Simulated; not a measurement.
# KH, r2SCAN: a self-consistent calculation at fixed positions

Program: an electronic-structure code (development build), plane waves with its own PAW datasets. The cell is a slab in vacuum. It was generated, and needn't be a real material.

## Input

Lengths are in Å, energies in eV and positions fractional. Keys for the starting density, mixing and convergence are left out.

```yaml
crystal:
  lattice:
    - [3.978053, 0.0, 0.0]
    - [1.999656, -3.487552, 0.0]
    - [0.0, 0.0, 18.55844091]
  atoms:
    - { symbol: K, position: [0.241244, 0.220105, 0.54198739] }
    - { symbol: H, position: [0.618976, 0.542795, 0.45801261] }
kpoints:
  mp_grid: { grid: [5, 5, 1], shift: [0.5, 0.5, 0.0] }
magnetization:
  spin_polarized: false
scf:
  occupations: { method: gaussian, width: 0.1278 }
  lower_state_search: "off"
hamiltonian:
  pseudopotentials: { kind: paw }
  xc: r2scan
efield:
  axis: 3
  dipole_correction: true
basis:
  ecutwfc: 500
```

## Result

- Free energy: -1557.4410 eV per cell, -778.7205 eV per atom (its zero depends on the PAW datasets)
- Energy extrapolated to zero smearing: -1557.4355 eV per cell
- Valence electrons: 10
- k-points at the start of the run: 13
- Spin: not polarised

Electrons near each atom are the smooth valence density's integral over a sphere (radii in Å: K 1.40, H 0.66). The spheres may overlap, only waves up to 11 Å⁻¹ are summed, and the values aren't ionic charges.

| Atom | Electrons |
|---|---|
| K 1 | 7.82 |
| H 2 | 0.55 |

Long-wave Fourier components of the smooth valence density, as its integral over the cell times exp(-iG·r), in electrons:

| h k l | d, Å | Re | Im |
|---|---|---|---|
| 0 0 1 | 18.558 | -9.47 | 1.91 |
| 0 0 2 | 9.279 | 8.06 | -3.47 |
| 0 0 3 | 6.186 | -6.09 | 4.52 |
| 0 0 4 | 4.640 | 3.91 | -5.01 |
| 0 0 5 | 3.712 | -1.80 | 4.98 |
| 0 1 0 | 3.488 | 0.16 | -5.34 |
| 1 1 0 | 3.460 | -5.01 | -2.15 |
| 1 0 0 | 3.451 | -0.39 | -5.02 |
| 0 1 1 | 3.428 | 1.36 | 5.56 |
| 0 1 -1 | 3.428 | -1.66 | 4.63 |
| 1 1 1 | 3.401 | 4.96 | 0.51 |
| 1 1 -1 | 3.401 | 4.58 | 3.59 |
| 1 0 1 | 3.393 | 1.98 | 5.00 |
| 1 0 -1 | 3.393 | -1.23 | 4.57 |

This state isn't known to be the ground state.
